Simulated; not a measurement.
# Co4B2O8, PBE: a self-consistent calculation at fixed positions

Program: an electronic-structure code (development build), plane waves with its own PAW datasets. The cell is a known structure type with other elements put in, at an estimated volume. It was generated, and needn't be a real material.

## Input

Lengths are in Å, energies in eV and positions fractional. Keys for the starting density, mixing and convergence are left out.

```yaml
crystal:
  lattice:
    - [0.0, 3.911783, 3.911783]
    - [3.911783, 0.0, 3.911783]
    - [3.911783, 3.911783, 0.0]
  atoms:
    - { symbol: Co, position: [0.625, 0.625, 0.625] }
    - { symbol: Co, position: [0.125, 0.625, 0.625] }
    - { symbol: Co, position: [0.625, 0.625, 0.125] }
    - { symbol: Co, position: [0.625, 0.125, 0.625] }
    - { symbol: B, position: [0.0, 0.0, 0.0] }
    - { symbol: B, position: [0.25, 0.25, 0.25] }
    - { symbol: O, position: [0.3658, 0.3658, 0.3658] }
    - { symbol: O, position: [0.3474, 0.8842, 0.8842] }
    - { symbol: O, position: [0.3658, 0.3658, 0.9026] }
    - { symbol: O, position: [0.8842, 0.3474, 0.8842] }
    - { symbol: O, position: [0.9026, 0.3658, 0.3658] }
    - { symbol: O, position: [0.8842, 0.8842, 0.8842] }
    - { symbol: O, position: [0.3658, 0.9026, 0.3658] }
    - { symbol: O, position: [0.8842, 0.8842, 0.3474] }
kpoints:
  mp_grid: { grid: [4, 4, 4], shift: [0.0, 0.0, 0.0] }
magnetization:
  spin_polarized: false
scf:
  occupations: { method: fermi_dirac }
  lower_state_search: "off"
hamiltonian:
  pseudopotentials: { kind: paw }
  xc: pbe
basis:
  ecutwfc: 420
```

## Result

- Free energy: -25352.1173 eV per cell, -1810.8655 eV per atom (its zero depends on the PAW datasets)
- Energy extrapolated to zero smearing: -25351.9338 eV per cell
- Valence electrons: 122
- k-points at the start of the run: 8
- Spin: not polarised

Electrons near each atom are the smooth valence density's integral over a sphere (radii in Å: Co 1.39, B 1.15, O 0.95). The spheres may overlap, only waves up to 11 Å⁻¹ are summed, and the values aren't ionic charges.

| Atom | Electrons |
|---|---|
| Co 1 | 17.08 |
| Co 2 | 17.08 |
| Co 3 | 17.08 |
| Co 4 | 17.08 |
| B 5 | 3.87 |
| B 6 | 3.87 |
| O 7 | 5.73 |
| O 8 | 5.73 |
| O 9 | 5.73 |
| O 10 | 5.73 |
| O 11 | 5.73 |
| O 12 | 5.73 |
| O 13 | 5.73 |
| O 14 | 5.73 |

Long-wave Fourier components of the smooth valence density, as its integral over the cell times exp(-iG·r), in electrons:

| h k l | d, Å | Re | Im |
|---|---|---|---|
| 0 1 0 | 4.517 | -16.1 | 16.1 |
| 1 0 0 | 4.517 | -16.1 | 16.1 |
| 0 0 1 | 4.517 | -16.1 | 16.1 |
| 1 1 1 | 4.517 | -16.1 | -16.1 |
| 0 1 -1 | 2.766 | 2.36 | 0.00 |
| 1 0 -1 | 2.766 | 2.36 | 0.00 |
| 1 2 1 | 2.766 | 2.36 | 0.00 |
| 1 -1 0 | 2.766 | 2.36 | 0.00 |
| 2 1 1 | 2.766 | 2.36 | 0.00 |
| 1 1 2 | 2.766 | 2.36 | 0.00 |
| 0 2 1 | 2.359 | 16.7 | 16.7 |
| 1 1 -1 | 2.359 | 16.7 | -16.7 |
| 1 2 0 | 2.359 | 16.7 | 16.7 |
| 2 0 1 | 2.359 | 16.7 | 16.7 |

This state isn't known to be the ground state.
